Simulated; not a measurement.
# O2NaCu, a composed functional: a self-consistent calculation at fixed positions

Program: an electronic-structure code (development build), plane waves with its own PAW datasets. The cell is a known structure type with other elements put in, at an estimated volume. It was generated, and needn't be a real material.

## Input

Lengths are in Å, energies in eV and positions fractional. Keys for the starting density, mixing and convergence are left out.

```yaml
crystal:
  lattice:
    - [0.0, 2.818655, 0.0]
    - [2.774306, -1.409328, 0.0]
    - [-0.561514, 1.409328, -5.238402]
  atoms:
    - { symbol: O, position: [0.278, 0.761, 0.205] }
    - { symbol: O, position: [0.722, 0.239, 0.795] }
    - { symbol: Na, position: [0.5, 0.5, 0.5] }
    - { symbol: Cu, position: [0.0, 0.0, 0.0], spin: 1.0 }
kpoints:
  mp_grid: { grid: [4, 4, 2], shift: [0, 0, 0] }
magnetization:
  spin_polarized: true
scf:
  occupations: { method: fermi_dirac }
hamiltonian:
  pseudopotentials: { kind: paw }
  xc:
    exchange: pbe
    correlation: pbe
    exx: { coeff: 0.344, omega: 0.337 }
basis:
  ecutwfc: 420
```

## Result

The hybrid ran on the mesh above. Its free energy and density were then corrected to a 7×6×4 mesh, by adding the change that a PBE run showed between the two meshes.

- Free energy: -9242.5870 eV per cell, -2310.6468 eV per atom (its zero depends on the PAW datasets)
- Valence electrons: 40
- k-points at the start of the run: 20
- Spin: collinear, with every site's spin moment under 0.01 μB

Electrons near each atom are the smooth valence density's integral over a sphere (radii in Å: O 0.95, Na 1.40, Cu 1.40). The spheres may overlap, only waves up to 11 Å⁻¹ are summed, and the values aren't ionic charges.

| Atom | Electrons |
|---|---|
| O 1 | 5.68 |
| O 2 | 5.68 |
| Na 3 | 8.62 |
| Cu 4 | 19.15 |

Long-wave Fourier components of the smooth valence density, as its integral over the cell times exp(-iG·r), in electrons:

| h k l | d, Å | Re | Im |
|---|---|---|---|
| 0 0 1 | 5.238 | 12.2 | 0.00 |
| 0 1 0 | 2.759 | 7.93 | 0.00 |
| 0 0 2 | 2.619 | 12.8 | 0.00 |
| 0 1 -1 | 2.556 | 12.0 | 0.00 |
| 1 0 0 | 2.468 | 5.57 | 0.00 |
| 1 -1 1 | 2.468 | 5.57 | 0.00 |
| 1 0 1 | 2.415 | 11.4 | 0.00 |
| 1 -1 0 | 2.415 | 11.4 | 0.00 |
| 0 1 1 | 2.340 | 25.6 | 0.00 |
| 1 0 -1 | 2.087 | 23.0 | 0.00 |
| 1 -1 2 | 2.087 | 23.0 | 0.00 |
| 0 1 -2 | 2.009 | 2.47 | 0.00 |
| 1 0 2 | 1.993 | 3.72 | 0.00 |
| 1 -1 -1 | 1.993 | 3.72 | 0.00 |

A later search on this cell and these settings reached a lower state, so the state above isn't the ground state.
